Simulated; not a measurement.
# Er2Co4Si4, PBE: a self-consistent calculation at fixed positions

Program: an electronic-structure code (development build), plane waves with its own PAW datasets. The cell is strained, with displaced atoms. It was generated, and needn't be a real material.

## Input

Lengths are in Å, energies in eV and positions fractional. Keys for the starting density, mixing and convergence are left out.

```yaml
crystal:
  lattice:
    - [-0.157632, 7.991151, 0.201212]
    - [3.666044, -0.078816, -0.017053]
    - [1.814972, 1.832376, -4.781405]
  atoms:
    - { symbol: Er, position: [0.991148, 0.994168, 0.970345], spin: 3.0 }
    - { symbol: Er, position: [0.497421, 0.037798, 0.007743], spin: -3.0 }
    - { symbol: Co, position: [0.368456, 0.228026, 0.519829], spin: 3.0 }
    - { symbol: Co, position: [0.86897, 0.253285, 0.479218], spin: -3.0 }
    - { symbol: Co, position: [0.128065, 0.73341, 0.46786], spin: 3.0 }
    - { symbol: Co, position: [0.645959, 0.742722, 0.497026], spin: -3.0 }
    - { symbol: Si, position: [0.183471, 0.415263, 0.220381] }
    - { symbol: Si, position: [0.710598, 0.372652, 0.231528] }
    - { symbol: Si, position: [0.305914, 0.60367, 0.768771] }
    - { symbol: Si, position: [0.814472, 0.59786, 0.745852] }
kpoints:
  mp_grid: { grid: [3, 5, 4], shift: [0.0, 0.5, 0.0] }
magnetization:
  spin_polarized: true
scf:
  occupations: { method: fermi_dirac }
hamiltonian:
  pseudopotentials: { kind: paw }
  xc: pbe
basis:
  ecutwfc: 420
```

## Result

- Free energy: -47227.8092 eV per cell, -4722.7809 eV per atom (its zero depends on the PAW datasets)
- Energy extrapolated to zero smearing: -47227.6310 eV per cell
- Valence electrons: 128
- k-points at the start of the run: 31
- Spin: collinear
- Total spin moment of the cell: about 0.0 μB

Electrons near each atom are the smooth valence density's integral over a sphere (radii in Å: Er 1.40, Co 1.39, Si 1.40). The spheres may overlap, only waves up to 11 Å⁻¹ are summed, and the values aren't ionic charges. The spin moments are the program's own, from other spheres that don't overlap.

| Atom | Electrons | Spin moment, μB |
|---|---|---|
| Er 1 | 20.14 | 2.66 |
| Er 2 | 20.04 | -2.65 |
| Co 3 | 17.01 | -0.03 |
| Co 4 | 17.40 | 0.01 |
| Co 5 | 17.18 | 0.01 |
| Co 6 | 17.22 | -0.02 |
| Si 7 | 4.22 | 0.00 |
| Si 8 | 4.20 | 0.00 |
| Si 9 | 4.05 | 0.00 |
| Si 10 | 4.17 | 0.00 |

Long-wave Fourier components of the smooth valence density, as its integral over the cell times exp(-iG·r), in electrons:

| h k l | d, Å | Re | Im |
|---|---|---|---|
| 1 0 0 | 7.508 | 2.10 | 2.06 |
| 1 0 1 | 4.884 | -0.56 | -1.61 |
| 0 0 1 | 4.818 | -22.4 | -0.85 |
| 2 0 0 | 3.754 | 20.9 | 3.08 |
| 2 0 1 | 3.621 | 30.1 | 4.13 |
| 1 0 -1 | 3.542 | -2.02 | -0.33 |
| 0 1 1 | 3.433 | 29.6 | -0.68 |
| 0 1 0 | 3.416 | 25.6 | -3.14 |
| 1 -1 0 | 3.315 | -1.34 | -5.44 |
| 1 1 1 | 3.225 | 3.02 | 4.43 |
| 1 -1 -1 | 3.029 | 0.09 | -9.25 |
| 1 1 0 | 2.938 | -2.48 | 4.51 |
| 2 -1 0 | 2.755 | -17.5 | 9.36 |
| 2 1 1 | 2.645 | -18.0 | -3.04 |

This state isn't known to be the ground state. An open f shell has many self-consistent states, and a run often ends in a higher one.
